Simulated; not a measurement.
# GaRh3La, PBE: a self-consistent calculation at fixed positions

Program: an electronic-structure code (development build), plane waves with its own PAW datasets. The cell is a known structure type with other elements put in, at an estimated volume. It was generated, and needn't be a real material.

## Input

Lengths are in Å, energies in eV and positions fractional. Keys for the starting density, mixing and convergence are left out.

```yaml
crystal:
  lattice:
    - [4.439171, 0.0, 0.0]
    - [0.0, 4.439171, 0.0]
    - [0.0, 0.0, 4.439171]
  atoms:
    - { symbol: Ga, position: [0.5, 0.5, 0.5] }
    - { symbol: Rh, position: [0.0, 0.5, 0.5] }
    - { symbol: Rh, position: [0.5, 0.0, 0.5] }
    - { symbol: Rh, position: [0.5, 0.5, 0.0] }
    - { symbol: La, position: [0.0, 0.0, 0.0] }
kpoints:
  mp_grid: { grid: [4, 4, 4], shift: [0.0, 0.0, 0.0] }
magnetization:
  spin_polarized: false
scf:
  occupations: { method: fermi_dirac }
  lower_state_search: "off"
hamiltonian:
  pseudopotentials: { kind: paw }
  xc: pbe
basis:
  ecutwfc: 420
```

## Result

- Free energy: -29242.5273 eV per cell, -5848.5055 eV per atom (its zero depends on the PAW datasets)
- Energy extrapolated to zero smearing: -29242.4704 eV per cell
- Valence electrons: 75
- k-points at the start of the run: 10
- Spin: not polarised

Electrons near each atom are the smooth valence density's integral over a sphere (radii in Å: Ga 1.40, Rh 1.40, La 1.40). The spheres may overlap, only waves up to 11 Å⁻¹ are summed, and the values aren't ionic charges.

| Atom | Electrons |
|---|---|
| Ga 1 | 13.83 |
| Rh 2 | 16.45 |
| Rh 3 | 16.45 |
| Rh 4 | 16.45 |
| La 5 | 8.24 |

Long-wave Fourier components of the smooth valence density, as its integral over the cell times exp(-iG·r), in electrons:

| h k l | d, Å | Re | Im |
|---|---|---|---|
| 0 0 1 | 4.439 | -17.8 | 0.00 |
| 0 1 0 | 4.439 | -17.8 | 0.00 |
| 1 0 0 | 4.439 | -17.8 | 0.00 |
| 0 1 1 | 3.139 | 2.45 | 0.00 |
| 0 1 -1 | 3.139 | 2.45 | 0.00 |
| 1 0 1 | 3.139 | 2.45 | 0.00 |
| 1 0 -1 | 3.139 | 2.45 | 0.00 |
| 1 1 0 | 3.139 | 2.45 | 0.00 |
| 1 -1 0 | 3.139 | 2.45 | 0.00 |
| 1 1 1 | 2.563 | 22.3 | 0.00 |
| 1 1 -1 | 2.563 | 22.3 | 0.00 |
| 1 -1 1 | 2.563 | 22.3 | 0.00 |
| 1 -1 -1 | 2.563 | 22.3 | 0.00 |
| 0 0 2 | 2.220 | 32.8 | 0.00 |

This state isn't known to be the ground state.
